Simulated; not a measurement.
# YTaBa2O6, PBE: a self-consistent calculation at fixed positions

Program: an electronic-structure code (development build), plane waves with its own PAW datasets. The cell matches entry 7117503 of the Crystallography Open Database, at 1.023 times its volume per atom.

## Input

Lengths are in Å, energies in eV and positions fractional. Keys for the starting density, mixing and convergence are left out.

```yaml
crystal:
  lattice:
    - [0.0, 4.246389, 4.246389]
    - [4.246389, 0.0, 4.246389]
    - [4.246389, 4.246389, 0.0]
  atoms:
    - { symbol: "Y", position: [0.0, 0.0, 0.0] }
    - { symbol: Ta, position: [0.5, 0.5, 0.5] }
    - { symbol: Ba, position: [0.25, 0.25, 0.25] }
    - { symbol: Ba, position: [0.75, 0.75, 0.75] }
    - { symbol: O, position: [0.74, 0.26, 0.26] }
    - { symbol: O, position: [0.26, 0.74, 0.26] }
    - { symbol: O, position: [0.26, 0.74, 0.74] }
    - { symbol: O, position: [0.74, 0.26, 0.74] }
    - { symbol: O, position: [0.26, 0.26, 0.74] }
    - { symbol: O, position: [0.74, 0.74, 0.26] }
kpoints:
  mp_grid: { grid: [4, 4, 4], shift: [0.0, 0.0, 0.0] }
magnetization:
  spin_polarized: false
scf:
  occupations: { method: fermi_dirac }
  lower_state_search: "off"
hamiltonian:
  pseudopotentials: { kind: paw }
  xc: pbe
basis:
  ecutwfc: 420
```

## Result

- Free energy: -29101.4237 eV per cell, -2910.1424 eV per atom (its zero depends on the PAW datasets)
- Energy extrapolated to zero smearing: -29101.4237 eV per cell
- Valence electrons: 80
- k-points at the start of the run: 8
- Spin: not polarised

Electrons near each atom are the smooth valence density's integral over a sphere (radii in Å: Y 1.40, Ta 1.40, Ba 1.40, O 0.95). The spheres may overlap, only waves up to 11 Å⁻¹ are summed, and the values aren't ionic charges.

| Atom | Electrons |
|---|---|
| Y 1 | 9.26 |
| Ta 2 | 11.59 |
| Ba 3 | 7.35 |
| Ba 4 | 7.35 |
| O 5 | 5.71 |
| O 6 | 5.71 |
| O 7 | 5.71 |
| O 8 | 5.71 |
| O 9 | 5.71 |
| O 10 | 5.71 |

Long-wave Fourier components of the smooth valence density, as its integral over the cell times exp(-iG·r), in electrons:

| h k l | d, Å | Re | Im |
|---|---|---|---|
| 0 0 1 | 4.903 | -3.67 | 0.00 |
| 0 1 0 | 4.903 | -3.67 | 0.00 |
| 1 0 0 | 4.903 | -3.67 | 0.00 |
| 1 1 1 | 4.903 | -3.67 | 0.00 |
| 0 1 1 | 4.246 | 15.6 | 0.00 |
| 1 0 1 | 4.246 | 15.6 | 0.00 |
| 1 1 0 | 4.246 | 15.6 | 0.00 |
| 0 1 -1 | 3.003 | 9.60 | 0.00 |
| 1 0 -1 | 3.003 | 9.60 | 0.00 |
| 1 1 2 | 3.003 | 9.60 | 0.00 |
| 1 2 1 | 3.003 | 9.60 | 0.00 |
| 1 -1 0 | 3.003 | 9.60 | 0.00 |
| 2 1 1 | 3.003 | 9.60 | 0.00 |
| 0 1 2 | 2.561 | -0.38 | 0.00 |

This state isn't known to be the ground state.
